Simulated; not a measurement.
# Cu3VSe4, PBE: a self-consistent calculation at fixed positions

Program: an electronic-structure code (development build), plane waves with its own PAW datasets. The cell is strained, with displaced atoms. It was generated, and needn't be a real material.

## Input

Lengths are in Å, energies in eV and positions fractional. Keys for the starting density, mixing and convergence are left out.

```yaml
crystal:
  lattice:
    - [5.582796, 0.140041, 0.059423]
    - [0.140041, 5.658542, 0.013182]
    - [0.059423, 0.013182, 5.685992]
  atoms:
    - { symbol: Cu, position: [0.005638, 0.487226, 0.505565] }
    - { symbol: Cu, position: [0.497163, 0.948951, 0.510538] }
    - { symbol: Cu, position: [0.542094, 0.518291, 0.03125] }
    - { symbol: V, position: [0.503729, 0.483722, 0.508651] }
    - { symbol: Se, position: [0.26079, 0.351171, 0.246521] }
    - { symbol: Se, position: [0.239456, 0.766544, 0.742561] }
    - { symbol: Se, position: [0.775511, 0.793307, 0.277835] }
    - { symbol: Se, position: [0.748802, 0.274315, 0.76818] }
kpoints:
  mp_grid: { grid: [3, 3, 3], shift: [0.0, 0.5, 0.5] }
magnetization:
  spin_polarized: false
scf:
  occupations: { method: fermi_dirac }
  lower_state_search: "off"
hamiltonian:
  pseudopotentials: { kind: paw }
  xc: pbe
basis:
  ecutwfc: 420
```

## Result

- Free energy: -44666.1652 eV per cell, -5583.2706 eV per atom (its zero depends on the PAW datasets)
- Energy extrapolated to zero smearing: -44666.1563 eV per cell
- Valence electrons: 134
- k-points at the start of the run: 14
- Spin: not polarised

Electrons near each atom are the smooth valence density's integral over a sphere (radii in Å: Cu 1.40, V 1.40, Se 1.40). The spheres may overlap, only waves up to 11 Å⁻¹ are summed, and the values aren't ionic charges.

| Atom | Electrons |
|---|---|
| Cu 1 | 18.86 |
| Cu 2 | 18.79 |
| Cu 3 | 18.74 |
| V 4 | 12.47 |
| Se 5 | 15.47 |
| Se 6 | 15.11 |
| Se 7 | 15.12 |
| Se 8 | 15.14 |

Long-wave Fourier components of the smooth valence density, as its integral over the cell times exp(-iG·r), in electrons:

| h k l | d, Å | Re | Im |
|---|---|---|---|
| 0 0 1 | 5.685 | -30.1 | -0.92 |
| 0 1 0 | 5.653 | -34.5 | 7.35 |
| 1 0 0 | 5.577 | -25.8 | 3.77 |
| 1 1 0 | 4.073 | -2.47 | -0.09 |
| 1 0 1 | 4.023 | -5.37 | 6.01 |
| 0 1 1 | 4.016 | -4.37 | 1.27 |
| 0 1 -1 | 4.001 | -7.95 | -12.0 |
| 1 0 -1 | 3.940 | -6.46 | 2.72 |
| 1 -1 0 | 3.875 | -7.40 | 7.04 |
| 1 1 1 | 3.339 | 50.4 | 37.0 |
| 1 1 -1 | 3.283 | 23.2 | -39.4 |
| 1 -1 1 | 3.220 | 42.9 | -54.4 |
| 1 -1 -1 | 3.184 | 22.2 | 39.0 |
| 0 0 2 | 2.842 | 8.25 | -4.60 |

This state isn't known to be the ground state.
